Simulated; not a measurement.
# YbP2Ni2, PBE +U: a self-consistent calculation at fixed positions

Program: an electronic-structure code (development build), plane waves with its own PAW datasets. The cell is strained, with displaced atoms. It was generated, and needn't be a real material.

## Input

Lengths are in Å, energies in eV and positions fractional. Keys for the starting density, mixing and convergence are left out.

```yaml
crystal:
  lattice:
    - [-0.065027, 3.801324, 0.035997]
    - [3.679176, -0.065027, 0.037437]
    - [1.76154, 1.824365, -4.476557]
  atoms:
    - { symbol: Yb, position: [0.041477, 0.991832, 0.019337], spin: 1.0 }
    - { symbol: P, position: [0.334219, 0.364084, 0.230667], spin: 0.0 }
    - { symbol: P, position: [0.629991, 0.631018, 0.7629], spin: 0.0 }
    - { symbol: Ni, position: [0.76154, 0.220237, 0.423256], spin: -2.0 }
    - { symbol: Ni, position: [0.252385, 0.750603, 0.503168], spin: 2.0 }
kpoints:
  mp_grid: { grid: [5, 5, 4], shift: [0.5, 0.5, 0.5] }
magnetization:
  spin_polarized: true
scf:
  occupations: { method: fermi_dirac, width: 0.0151 }
hamiltonian:
  pseudopotentials: { kind: paw }
  xc: pbe
  hubbard:
    projectors: all-electron-ortho-atomic
    sites:
      - { species: Ni, l: d, u_eff: 2.87 }
      - { species: Yb, l: f, u_eff: 3.37 }
basis:
  ecutwfc: 420
```

## Result

- Free energy: -26985.3183 eV per cell, -5397.0637 eV per atom (its zero depends on the PAW datasets)
- Energy extrapolated to zero smearing: -26985.3175 eV per cell
- Valence electrons: 70
- k-points at the start of the run: 50
- Spin: collinear, with every site's spin moment under 0.01 μB

Electrons near each atom are the smooth valence density's integral over a sphere (radii in Å: Yb 1.40, P 1.39, Ni 1.38). The spheres may overlap, only waves up to 11 Å⁻¹ are summed, and the values aren't ionic charges.

| Atom | Electrons |
|---|---|
| Yb 1 | 22.54 |
| P 2 | 5.80 |
| P 3 | 5.25 |
| Ni 4 | 18.64 |
| Ni 5 | 18.45 |

Long-wave Fourier components of the smooth valence density, as its integral over the cell times exp(-iG·r), in electrons:

| h k l | d, Å | Re | Im |
|---|---|---|---|
| 0 0 1 | 4.512 | -9.35 | -9.45 |
| 1 0 0 | 3.526 | 15.4 | -5.04 |
| 1 0 1 | 3.477 | 19.0 | -6.07 |
| 0 1 0 | 3.430 | 17.4 | 1.10 |
| 0 1 1 | 3.381 | 4.66 | -4.50 |
| 1 -1 0 | 2.690 | -8.12 | -0.96 |
| 1 1 1 | 2.597 | -6.71 | -11.2 |
| 1 0 -1 | 2.381 | 8.82 | -0.01 |
| 0 1 -1 | 2.352 | 18.5 | 1.87 |
| 1 0 2 | 2.336 | 2.84 | -11.0 |
| 1 -1 1 | 2.312 | 35.9 | -3.48 |
| 1 -1 -1 | 2.309 | 33.8 | -10.4 |
| 0 1 2 | 2.305 | 25.4 | 4.43 |
| 1 1 0 | 2.279 | 36.1 | -1.74 |

This state isn't known to be the ground state.
